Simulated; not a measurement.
# GeAg2LiAu4In2Lu2, a composed functional: a self-consistent calculation at fixed positions

Program: an electronic-structure code (development build), plane waves with its own PAW datasets. The cell is a stack of two films. It was generated, and needn't be a real material.

## Input

Lengths are in Å, energies in eV and positions fractional. Keys for the starting density, mixing and convergence are left out.

```yaml
crystal:
  lattice:
    - [4.660589, 0.021593, 0.002747]
    - [0.025896, 5.80206, -0.084076]
    - [0.005328, -0.135954, 9.078484]
  atoms:
    - { symbol: Ge, position: [0.655695, 0.06887, 0.140835] }
    - { symbol: Ag, position: [0.182841, 0.312268, 0.138393] }
    - { symbol: Ag, position: [0.184935, 0.829292, 0.138441] }
    - { symbol: Li, position: [0.692422, 0.557712, 0.135507] }
    - { symbol: Au, position: [0.036798, 0.29468, 0.561364] }
    - { symbol: Au, position: [0.516268, 0.799931, 0.8979] }
    - { symbol: Au, position: [0.532299, 0.811957, 0.56018] }
    - { symbol: Au, position: [0.014471, 0.306617, 0.892466] }
    - { symbol: In, position: [0.029318, 0.792656, 0.389352] }
    - { symbol: In, position: [0.51187, 0.299866, 0.728335] }
    - { symbol: Lu, position: [0.506249, 0.305863, 0.381405] }
    - { symbol: Lu, position: [0.016351, 0.807647, 0.719524] }
kpoints:
  mp_grid: { grid: [4, 3, 2], shift: [0.5, 0.0, 0.5] }
magnetization:
  spin_polarized: false
scf:
  occupations: { method: cold, width: 0.0277 }
  lower_state_search: "off"
hamiltonian:
  pseudopotentials: { kind: paw }
  xc: { exchange: r2scan, correlation: pbe }
basis:
  ecutwfc: 500
```

## Result

- Free energy: -113068.5914 eV per cell, -9422.3826 eV per atom (its zero depends on the PAW datasets)
- Energy extrapolated to zero smearing: -113068.5914 eV per cell
- Valence electrons: 207
- k-points at the start of the run: 12
- Spin: not polarised

Electrons near each atom are the smooth valence density's integral over a sphere (radii in Å: Ge 1.40, Ag 1.40, Li 1.40, Au 1.40, In 1.40, Lu 1.40). The spheres may overlap, only waves up to 11 Å⁻¹ are summed, and the values aren't ionic charges.

| Atom | Electrons |
|---|---|
| Ge 1 | 13.01 |
| Ag 2 | 18.37 |
| Ag 3 | 18.27 |
| Li 4 | 2.78 |
| Au 5 | 17.98 |
| Au 6 | 17.90 |
| Au 7 | 17.98 |
| Au 8 | 17.97 |
| In 9 | 11.58 |
| In 10 | 11.48 |
| Lu 11 | 22.93 |
| Lu 12 | 22.87 |

Long-wave Fourier components of the smooth valence density, as its integral over the cell times exp(-iG·r), in electrons:

| h k l | d, Å | Re | Im |
|---|---|---|---|
| 0 0 1 | 9.076 | -4.21 | 6.76 |
| 0 1 0 | 5.800 | 11.4 | -5.42 |
| 0 1 -1 | 4.954 | 26.8 | 2.91 |
| 0 1 1 | 4.823 | -13.3 | 1.87 |
| 1 0 0 | 4.660 | 5.04 | -19.7 |
| 0 0 2 | 4.538 | -3.41 | -16.3 |
| 1 0 1 | 4.148 | -3.42 | 5.18 |
| 1 0 -1 | 4.144 | 19.7 | -23.2 |
| 1 1 0 | 3.649 | -4.56 | 9.56 |
| 0 1 -2 | 3.626 | -13.6 | 9.65 |
| 1 -1 0 | 3.617 | -2.94 | 2.94 |
| 0 1 2 | 3.524 | 4.48 | -22.9 |
| 1 1 -1 | 3.406 | -27.5 | -10.2 |
| 1 -1 1 | 3.383 | -26.2 | 24.2 |

This state isn't known to be the ground state.
